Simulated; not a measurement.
# Au4Tm2In2, PBE: a self-consistent calculation at fixed positions

Program: an electronic-structure code (development build), plane waves with its own PAW datasets. The cell matches entry 1510433 of the Crystallography Open Database, at 0.975 times its volume per atom.

## Input

Lengths are in Å, energies in eV and positions fractional. Keys for the starting density, mixing and convergence are left out.

```yaml
crystal:
  lattice:
    - [3.39860071, 3.39860071, 6.79720142]
    - [-3.39860071, 3.39860071, 0.0]
    - [3.39860071, 3.39860071, 0.0]
  atoms:
    - { symbol: Au, position: [0.25, 0.0, 0.25] }
    - { symbol: Au, position: [0.75, 0.5, 0.25] }
    - { symbol: Au, position: [0.25, 0.5, 0.75] }
    - { symbol: Au, position: [0.75, 0.0, 0.75] }
    - { symbol: Tm, position: [0.0, 0.5, 0.5], spin: 2.0 }
    - { symbol: Tm, position: [0.5, 0.0, 0.5], spin: -2.0 }
    - { symbol: In, position: [0.0, 0.0, 0.0] }
    - { symbol: In, position: [0.5, 0.5, 0.0] }
kpoints:
  mp_grid: { grid: [3, 4, 5], shift: [0.5, 0.0, 0.5] }
magnetization:
  spin_polarized: true
scf:
  occupations: { method: fermi_dirac }
hamiltonian:
  pseudopotentials: { kind: paw }
  xc: pbe
basis:
  ecutwfc: 420
```

## Result

- Free energy: -89621.0873 eV per cell, -11202.6359 eV per atom (its zero depends on the PAW datasets)
- Energy extrapolated to zero smearing: -89620.8267 eV per cell
- Valence electrons: 148
- k-points at the start of the run: 31 (the crystal's symmetry wasn't imposed)
- Spin: collinear
- Total spin moment of the cell: about 0.0 μB

Electrons near each atom are the smooth valence density's integral over a sphere (radii in Å: Au 1.40, Tm 1.40, In 1.40). The spheres may overlap, only waves up to 11 Å⁻¹ are summed, and the values aren't ionic charges. The spin moments are the program's own, from other spheres that don't overlap.

| Atom | Electrons | Spin moment, μB |
|---|---|---|
| Au 1 | 17.91 | 0.00 |
| Au 2 | 17.91 | 0.00 |
| Au 3 | 17.91 | 0.00 |
| Au 4 | 17.91 | 0.00 |
| Tm 5 | 21.00 | 1.40 |
| Tm 6 | 21.00 | -1.40 |
| In 7 | 11.51 | 0.00 |
| In 8 | 11.51 | 0.00 |

Long-wave Fourier components of the smooth valence density, as its integral over the cell times exp(-iG·r), in electrons:

| h k l | d, Å | Re | Im |
|---|---|---|---|
| 0 0 1 | 3.924 | -17.5 | 0.00 |
| 1 1 0 | 3.924 | -17.5 | 0.00 |
| 1 -1 0 | 3.924 | -17.5 | 0.00 |
| 2 0 1 | 3.924 | -17.5 | 0.00 |
| 1 1 1 | 3.399 | -1.46 | 0.00 |
| 1 -1 1 | 3.399 | -1.46 | 0.00 |
| 2 0 0 | 3.399 | -1.47 | 0.00 |
| 0 2 0 | 2.403 | 76.1 | 0.00 |
| 1 1 -1 | 2.403 | 76.0 | 0.00 |
| 1 -1 -1 | 2.403 | 76.0 | 0.00 |
| 2 0 2 | 2.403 | 76.0 | 0.00 |
| 3 1 1 | 2.403 | 76.0 | 0.00 |
| 3 -1 1 | 2.403 | 76.0 | 0.00 |
| 0 2 1 | 2.049 | -13.9 | 0.00 |

This state isn't known to be the ground state. An open f shell has many self-consistent states, and a run often ends in a higher one.
